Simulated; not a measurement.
# Se4Cr2, PBEsol +U with spin-orbit coupling: a self-consistent calculation at fixed positions

Program: an electronic-structure code (development build), plane waves with its own PAW datasets. The cell is a crystal's, with a point defect. It was generated, and needn't be a real material.

## Input

Lengths are in Å, energies in eV and positions fractional. Keys for the starting density, mixing and convergence are left out.

```yaml
crystal:
  lattice:
    - [0.002623, 3.602673, -0.000908]
    - [6.283645, 0.004579, -0.005294]
    - [-2.96506, 1.800647, -5.860956]
  atoms:
    - { symbol: Se, position: [0.886824, 0.511199, 0.302962] }
    - { symbol: Se, position: [0.083279, 0.504328, 0.756306] }
    - { symbol: Cr, position: [0.173325, 0.836465, 0.554977], spin: 3, spin_axis: [-0.43536, 0.26439, -0.86056] }
    - { symbol: Se, position: [0.429838, 0.93867, 0.200692] }
    - { symbol: Se, position: [0.614432, 0.115119, 0.793277] }
    - { symbol: Cr, position: [0.439966, 0.468695, 0.979689], spin: -3, spin_axis: [-0.43536, 0.26439, -0.86056] }
kpoints:
  mp_grid: { grid: [5, 3, 3], shift: [0.0, 0.0, 0.0] }
magnetization:
  noncollinear: true
  spin_orbit: true
scf:
  occupations: { method: fermi_dirac }
hamiltonian:
  pseudopotentials: { kind: paw_fr }
  xc: pbesol
  hubbard:
    projectors: all-electron-ortho-atomic
    sites: [{ species: Cr, l: d, u_eff: 2.42 }]
total_charge: -2
basis:
  ecutwfc: 420
```

## Result

- Free energy: -28374.1259 eV per cell, -4729.0210 eV per atom (its zero depends on the PAW datasets)
- Energy extrapolated to zero smearing: -28374.0852 eV per cell
- Valence electrons: 94
- k-points at the start of the run: 45
- Spin: spinor wavefunctions
- Total spin moment of the cell: about (4.0, -4.3, 1.8) μB

Electrons near each atom are the smooth valence density's integral over a sphere (radii in Å: Se 1.40, Cr 1.40). The spheres may overlap, only waves up to 11 Å⁻¹ are summed, and the values aren't ionic charges. The spin moments are the program's own, under a smooth weight round each atom that overlaps its neighbours', so an atom can show some of a neighbour's spin and they needn't add up to the total.

| Atom | Electrons | Spin moment (x, y, z), μB |
|---|---|---|
| Se 1 | 15.23 | -0.06, 0.06, -0.03 |
| Se 2 | 15.27 | -0.07, 0.07, -0.03 |
| Cr 3 | 13.32 | 2.15, -2.36, 0.92 |
| Se 4 | 15.01 | -0.16, 0.17, -0.07 |
| Se 5 | 15.68 | 0.02, -0.02, 0.01 |
| Cr 6 | 14.11 | 1.73, -1.85, 0.81 |

Eigenvalues of the Hubbard occupation matrices (spin and orbital together):

- Cr 3 3d: 0.05 0.06 0.07 0.15 0.19 0.68 0.82 0.97 0.98 0.98
- Cr 6 3d: 0.09 0.15 0.16 0.27 0.34 0.62 0.66 0.93 0.94 0.97

Long-wave Fourier components of the smooth valence density, as its integral over the cell times exp(-iG·r), in electrons:

| h k l | d, Å | Re | Im |
|---|---|---|---|
| 0 0 1 | 5.863 | 4.75 | 6.58 |
| 0 1 0 | 5.609 | -10.2 | 5.40 |
| 0 1 -1 | 5.467 | -18.2 | -10.7 |
| 1 0 1 | 3.444 | -17.6 | 6.26 |
| 1 0 0 | 3.443 | -5.07 | -8.25 |
| 0 1 1 | 3.365 | 3.79 | -13.0 |
| 0 1 -2 | 3.274 | -12.8 | 22.2 |
| 0 2 -1 | 3.140 | -1.20 | 1.51 |
| 1 1 0 | 3.127 | -9.84 | 6.79 |
| 1 -1 1 | 3.123 | -0.83 | 9.08 |
| 0 0 2 | 2.932 | -21.0 | 3.38 |
| 0 2 0 | 2.804 | 33.5 | 6.33 |
| 1 1 1 | 2.777 | -29.9 | 16.4 |
| 1 -1 0 | 2.774 | -32.9 | -9.04 |

This state isn't known to be the ground state.
